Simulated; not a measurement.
# Ag9S3I3, a composed functional: a self-consistent calculation at fixed positions

Program: an electronic-structure code (development build), plane waves with its own PAW datasets. The cell is a slab in vacuum. It was generated, and needn't be a real material.

## Input

Lengths are in Å, energies in eV and positions fractional. Keys for the starting density, mixing and convergence are left out.

```yaml
crystal:
  lattice:
    - [4.758519, 0.0, 0.0]
    - [-0.025375, -4.67009, 0.0]
    - [0.0, 0.0, 29.9636254]
  atoms:
    - { symbol: Ag, position: [0.491128, 0.881766, 0.30815192] }
    - { symbol: Ag, position: [0.464795, 0.869027, 0.46332229] }
    - { symbol: Ag, position: [0.440287, 0.831978, 0.63235577] }
    - { symbol: Ag, position: [0.007355, 0.516125, 0.28367729] }
    - { symbol: Ag, position: [0.980752, 0.493284, 0.44305499] }
    - { symbol: Ag, position: [0.946744, 0.497273, 0.61080777] }
    - { symbol: Ag, position: [0.084786, 0.99733, 0.38765662] }
    - { symbol: Ag, position: [0.068792, 0.954221, 0.55451071] }
    - { symbol: Ag, position: [0.096227, 0.957092, 0.71632271] }
    - { symbol: S, position: [0.982368, 0.001592, 0.3080743] }
    - { symbol: S, position: [0.932883, 0.955626, 0.47193784] }
    - { symbol: S, position: [0.91054, 0.906754, 0.62818116] }
    - { symbol: I, position: [0.515829, 0.497861, 0.38407556] }
    - { symbol: I, position: [0.495471, 0.420264, 0.55091596] }
    - { symbol: I, position: [0.422533, 0.424201, 0.70739974] }
kpoints:
  mp_grid: { grid: [4, 4, 1], shift: [0.5, 0.5, 0.0] }
magnetization:
  spin_polarized: false
scf:
  occupations: { method: fermi_dirac, width: 0.0124 }
  lower_state_search: "off"
hamiltonian:
  pseudopotentials: { kind: paw }
  xc: { exchange: { slater: 0.29, pbe: 0.71 }, correlation: lda }
efield:
  axis: 3
  dipole_correction: true
  amplitude: -0.144
basis:
  ecutwfc: 420
```

## Result

- Free energy: -93552.0929 eV per cell, -6236.8062 eV per atom (its zero depends on the PAW datasets)
- Energy extrapolated to zero smearing: -93552.0929 eV per cell
- Valence electrons: 240
- k-points at the start of the run: 8
- Spin: not polarised

Electrons near each atom are the smooth valence density's integral over a sphere (radii in Å: Ag 1.40, S 1.32, I 1.40). The spheres may overlap, only waves up to 11 Å⁻¹ are summed, and the values aren't ionic charges.

| Atom | Electrons |
|---|---|
| Ag 1 | 18.08 |
| Ag 2 | 18.15 |
| Ag 3 | 18.20 |
| Ag 4 | 18.01 |
| Ag 5 | 18.15 |
| Ag 6 | 18.50 |
| Ag 7 | 18.07 |
| Ag 8 | 18.14 |
| Ag 9 | 17.92 |
| S 10 | 5.50 |
| S 11 | 5.57 |
| S 12 | 6.07 |
| I 13 | 15.16 |
| I 14 | 15.16 |
| I 15 | 15.13 |

Long-wave Fourier components of the smooth valence density, as its integral over the cell times exp(-iG·r), in electrons:

| h k l | d, Å | Re | Im |
|---|---|---|---|
| 0 0 1 | 29.964 | -156 | -0.31 |
| 0 0 2 | 14.982 | 3.70 | 0.84 |
| 0 0 3 | 9.988 | 54.6 | -0.17 |
| 0 0 4 | 7.491 | -12.5 | 0.12 |
| 0 0 5 | 5.993 | -11.9 | -5.84 |
| 0 0 6 | 4.994 | -28.2 | 15.6 |
| 1 0 0 | 4.758 | 14.7 | -28.4 |
| 1 0 1 | 4.700 | 3.73 | 9.61 |
| 1 0 -1 | 4.700 | -18.9 | 17.9 |
| 0 1 0 | 4.670 | 3.97 | 36.4 |
| 0 1 1 | 4.614 | 1.92 | -19.6 |
| 0 1 -1 | 4.614 | -7.74 | -28.4 |
| 1 0 2 | 4.535 | -3.68 | 9.01 |
| 1 0 -2 | 4.535 | 1.93 | 9.55 |

This state isn't known to be the ground state.
